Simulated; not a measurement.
# Ag4S6Si2, PBE with spin-orbit coupling: a self-consistent calculation at fixed positions

Program: an electronic-structure code (development build), plane waves with its own PAW datasets. The cell is a known structure type with other elements put in, at an estimated volume. It was generated, and needn't be a real material.

## Input

Lengths are in Å, energies in eV and positions fractional. Keys for the starting density, mixing and convergence are left out.

```yaml
crystal:
  lattice:
    - [5.816242, 3.491916, 0.0]
    - [5.816242, -3.491916, 0.0]
    - [0.0, 0.0, -6.258713]
  atoms:
    - { symbol: Ag, position: [0.998, 0.306, 0.027] }
    - { symbol: Ag, position: [0.002, 0.694, 0.527] }
    - { symbol: Ag, position: [0.694, 0.002, 0.027] }
    - { symbol: Ag, position: [0.306, 0.998, 0.527] }
    - { symbol: S, position: [0.319, 0.681, 0.689] }
    - { symbol: S, position: [0.681, 0.319, 0.189] }
    - { symbol: S, position: [0.948, 0.336, 0.596] }
    - { symbol: S, position: [0.052, 0.664, 0.096] }
    - { symbol: S, position: [0.664, 0.052, 0.596] }
    - { symbol: S, position: [0.336, 0.948, 0.096] }
    - { symbol: Si, position: [0.405, 0.595, 0.048] }
    - { symbol: Si, position: [0.595, 0.405, 0.548] }
kpoints:
  mp_grid: { grid: [3, 3, 3], shift: [0.0, 0.0, 0.0] }
magnetization:
  noncollinear: true
  spin_orbit: true
scf:
  occupations: { method: cold, width: 0.0549 }
hamiltonian:
  pseudopotentials: { kind: paw_fr }
  xc: pbe
basis:
  ecutwfc: 420
```

## Result

- Free energy: -37057.2911 eV per cell, -3088.1076 eV per atom (its zero depends on the PAW datasets)
- Energy extrapolated to zero smearing: -37057.2911 eV per cell
- Valence electrons: 120
- k-points at the start of the run: 8
- Spin: spinor wavefunctions, with every site's spin moment under 0.01 μB

Electrons near each atom are the smooth valence density's integral over a sphere (radii in Å: Ag 1.40, S 1.32, Si 1.40). The spheres may overlap, only waves up to 11 Å⁻¹ are summed, and the values aren't ionic charges.

| Atom | Electrons |
|---|---|
| Ag 1 | 18.08 |
| Ag 2 | 18.08 |
| Ag 3 | 18.08 |
| Ag 4 | 18.08 |
| S 5 | 5.63 |
| S 6 | 5.63 |
| S 7 | 5.37 |
| S 8 | 5.37 |
| S 9 | 5.37 |
| S 10 | 5.37 |
| Si 11 | 3.66 |
| Si 12 | 3.66 |

Long-wave Fourier components of the smooth valence density, as the integral over the cell of the density times exp(-iG·r), in electrons:

| h k l | d, Å | Re | Im |
|---|---|---|---|
| 0 1 0 | 5.988 | 17.9 | 0.00 |
| 1 0 0 | 5.988 | 17.9 | 0.00 |
| 1 1 0 | 5.816 | -11.6 | 0.00 |
| 0 1 1 | 4.327 | -5.49 | -21.4 |
| 0 1 -1 | 4.327 | 5.49 | -21.4 |
| 1 0 1 | 4.327 | 5.49 | 21.4 |
| 1 0 -1 | 4.327 | -5.49 | 21.4 |
| 1 -1 0 | 3.492 | -33.2 | 0.00 |
| 1 2 0 | 3.390 | -38.4 | 0.00 |
| 2 1 0 | 3.390 | -38.4 | 0.00 |
| 0 0 2 | 3.129 | 50.7 | -32.9 |
| 1 -1 1 | 3.049 | 0.82 | 41.6 |
| 1 -1 -1 | 3.049 | -0.82 | 41.6 |
| 0 2 0 | 2.994 | 5.21 | 0.00 |

This state isn't known to be the ground state.
